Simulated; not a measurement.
# Ta2Er2O8, PBE +U: a self-consistent calculation at fixed positions

Program: an electronic-structure code (development build), plane waves with its own PAW datasets. The cell matches entry 1530905 of the Crystallography Open Database, at 1.027 times its volume per atom.

## Input

Lengths are in Å, energies in eV and positions fractional. Keys for the starting density, mixing and convergence are left out.

```yaml
crystal:
  lattice:
    - [5.33727365, 0.0, 0.0]
    - [0.0, 5.49164092, 0.0]
    - [-0.57748494, 0.0, 5.11611479]
  atoms:
    - { symbol: Ta, position: [0.25, 0.3049, 0.0], spin: 0.0 }
    - { symbol: Ta, position: [0.75, 0.6951, 0.0], spin: 0.0 }
    - { symbol: Er, position: [0.25, 0.7662, 0.5], spin: 3.0 }
    - { symbol: Er, position: [0.75, 0.2338, 0.5], spin: 3.0 }
    - { symbol: O, position: [0.4947, 0.4351, 0.2692], spin: 0.0 }
    - { symbol: O, position: [0.0053, 0.4351, 0.7308], spin: 0.0 }
    - { symbol: O, position: [0.5053, 0.5649, 0.7308], spin: 0.0 }
    - { symbol: O, position: [0.9947, 0.5649, 0.2692], spin: 0.0 }
    - { symbol: O, position: [0.0981, 0.0832, 0.2507], spin: 0.0 }
    - { symbol: O, position: [0.4019, 0.0832, 0.7493], spin: 0.0 }
    - { symbol: O, position: [0.9019, 0.9168, 0.7493], spin: 0.0 }
    - { symbol: O, position: [0.5981, 0.9168, 0.2507], spin: 0.0 }
kpoints:
  mp_grid: { grid: [4, 4, 4], shift: [0.0, 0.0, 0.5] }
magnetization:
  spin_polarized: true
scf:
  occupations: { method: methfessel_paxton, width: 0.0274 }
hamiltonian:
  pseudopotentials: { kind: paw }
  xc: pbe
  hubbard:
    projectors: all-electron-ortho-atomic
    sites: [{ species: Er, l: f, u_eff: 5.78 }]
basis:
  ecutwfc: 420
```

## Result

- Free energy: -48591.7626 eV per cell, -4049.3136 eV per atom (its zero depends on the PAW datasets)
- Energy extrapolated to zero smearing: -48591.7626 eV per cell
- Valence electrons: 118
- k-points at the start of the run: 24
- Spin: collinear
- Total spin moment of the cell: about 6.0 μB

Electrons near each atom are the smooth valence density's integral over a sphere (radii in Å: Ta 1.40, Er 1.40, O 0.95). The spheres may overlap, only waves up to 11 Å⁻¹ are summed, and the values aren't ionic charges. The spin moments are the program's own, from other spheres that don't overlap.

| Atom | Electrons | Spin moment, μB |
|---|---|---|
| Ta 1 | 11.54 | 0.00 |
| Ta 2 | 11.54 | 0.00 |
| Er 3 | 20.18 | 2.92 |
| Er 4 | 20.18 | 2.92 |
| O 5 | 5.82 | 0.00 |
| O 6 | 5.82 | 0.00 |
| O 7 | 5.82 | 0.00 |
| O 8 | 5.82 | 0.00 |
| O 9 | 5.68 | 0.00 |
| O 10 | 5.68 | 0.00 |
| O 11 | 5.68 | 0.00 |
| O 12 | 5.68 | 0.00 |

Long-wave Fourier components of the smooth valence density, as its integral over the cell times exp(-iG·r), in electrons:

| h k l | d, Å | Re | Im |
|---|---|---|---|
| 0 1 0 | 5.492 | -3.90 | 0.00 |
| 0 0 1 | 5.116 | -20.2 | 0.00 |
| 1 1 0 | 3.815 | 11.3 | 0.00 |
| 1 -1 0 | 3.815 | -11.3 | 0.00 |
| 0 1 1 | 3.743 | -6.41 | 0.00 |
| 0 1 -1 | 3.743 | -6.41 | 0.00 |
| 1 1 -1 | 3.184 | -42.3 | 0.00 |
| 1 -1 -1 | 3.184 | 42.3 | 0.00 |
| 1 1 1 | 2.946 | -40.3 | 0.00 |
| 1 -1 1 | 2.946 | 40.3 | 0.00 |
| 0 2 0 | 2.746 | -15.3 | 0.00 |
| 2 0 0 | 2.652 | -15.4 | 0.00 |
| 0 0 2 | 2.558 | 4.40 | 0.00 |
| 2 0 -1 | 2.470 | 26.9 | 0.00 |

This state isn't known to be the ground state. An open f shell has many self-consistent states, and a run often ends in a higher one.
